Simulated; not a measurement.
# CaMgC2O6, r2SCAN: a self-consistent calculation at fixed positions

Program: an electronic-structure code (development build), plane waves with its own PAW datasets. The cell is a known structure type with other elements put in, at an estimated volume, with no exact symmetry. It was generated, and needn't be a real material.

## Input

Lengths are in Å, energies in eV and positions fractional. Keys for the starting density, mixing and convergence are left out.

```yaml
crystal:
  lattice:
    - [2.38807394, 4.16179262, -0.00334145]
    - [-2.39733325, 4.16713795, 0.00027245]
    - [-0.00094962, -2.77828479, 5.37887669]
  atoms:
    - { symbol: Ca, position: [0.960591, 0.00129, 0.986763] }
    - { symbol: Mg, position: [0.455045, 0.509114, 0.482491] }
    - { symbol: C, position: [0.236517, 0.238821, 0.738737] }
    - { symbol: C, position: [0.770338, 0.739594, 0.277674] }
    - { symbol: O, position: [0.506207, 0.950112, 0.742717] }
    - { symbol: O, position: [0.284573, 0.492265, 0.719992] }
    - { symbol: O, position: [0.948782, 0.261947, 0.738392] }
    - { symbol: O, position: [0.505086, 0.057064, 0.249845] }
    - { symbol: O, position: [0.711803, 0.506252, 0.273582] }
    - { symbol: O, position: [0.037732, 0.733869, 0.29492] }
kpoints:
  mp_grid: { grid: [5, 5, 4], shift: [0.0, 0.5, 0.5] }
magnetization:
  spin_polarized: false
scf:
  occupations: { method: fermi_dirac }
  lower_state_search: "off"
hamiltonian:
  pseudopotentials: { kind: paw }
  xc: r2scan
basis:
  ecutwfc: 500
```

## Result

- Free energy: -7669.0223 eV per cell, -766.9022 eV per atom (its zero depends on the PAW datasets)
- Energy extrapolated to zero smearing: -7669.0223 eV per cell
- Valence electrons: 64
- k-points at the start of the run: 50
- Spin: not polarised

Electrons near each atom are the smooth valence density's integral over a sphere (radii in Å: Ca 1.40, Mg 1.40, C 1.06, O 0.95). The spheres may overlap, only waves up to 11 Å⁻¹ are summed, and the values aren't ionic charges.

| Atom | Electrons |
|---|---|
| Ca 1 | 8.54 |
| Mg 2 | 9.91 |
| C 3 | 5.20 |
| C 4 | 5.74 |
| O 5 | 5.95 |
| O 6 | 5.87 |
| O 7 | 5.92 |
| O 8 | 5.84 |
| O 9 | 6.02 |
| O 10 | 6.13 |

Long-wave Fourier components of the smooth valence density, as the integral over the cell of the density times exp(-iG·r), in electrons:

| h k l | d, Å | Re | Im |
|---|---|---|---|
| 0 0 1 | 5.378 | -5.51 | -0.11 |
| 1 1 -1 | 4.033 | -4.62 | -1.35 |
| 0 1 0 | 4.023 | -2.41 | 0.09 |
| 1 0 0 | 4.013 | -3.22 | 0.20 |
| 1 1 0 | 3.699 | 3.34 | 3.77 |
| 0 1 -1 | 3.691 | 4.20 | -3.67 |
| 1 0 -1 | 3.689 | 1.25 | 2.44 |
| 1 1 -2 | 2.898 | 21.5 | 0.55 |
| 0 1 1 | 2.895 | 23.6 | 0.08 |
| 1 0 1 | 2.888 | 20.2 | 4.70 |
| 0 0 2 | 2.689 | -15.6 | 3.65 |
| 1 1 1 | 2.550 | 1.36 | -1.46 |
| 1 0 -2 | 2.548 | 3.16 | -2.79 |
| 0 1 -2 | 2.547 | 2.54 | 2.08 |

This state isn't known to be the ground state.
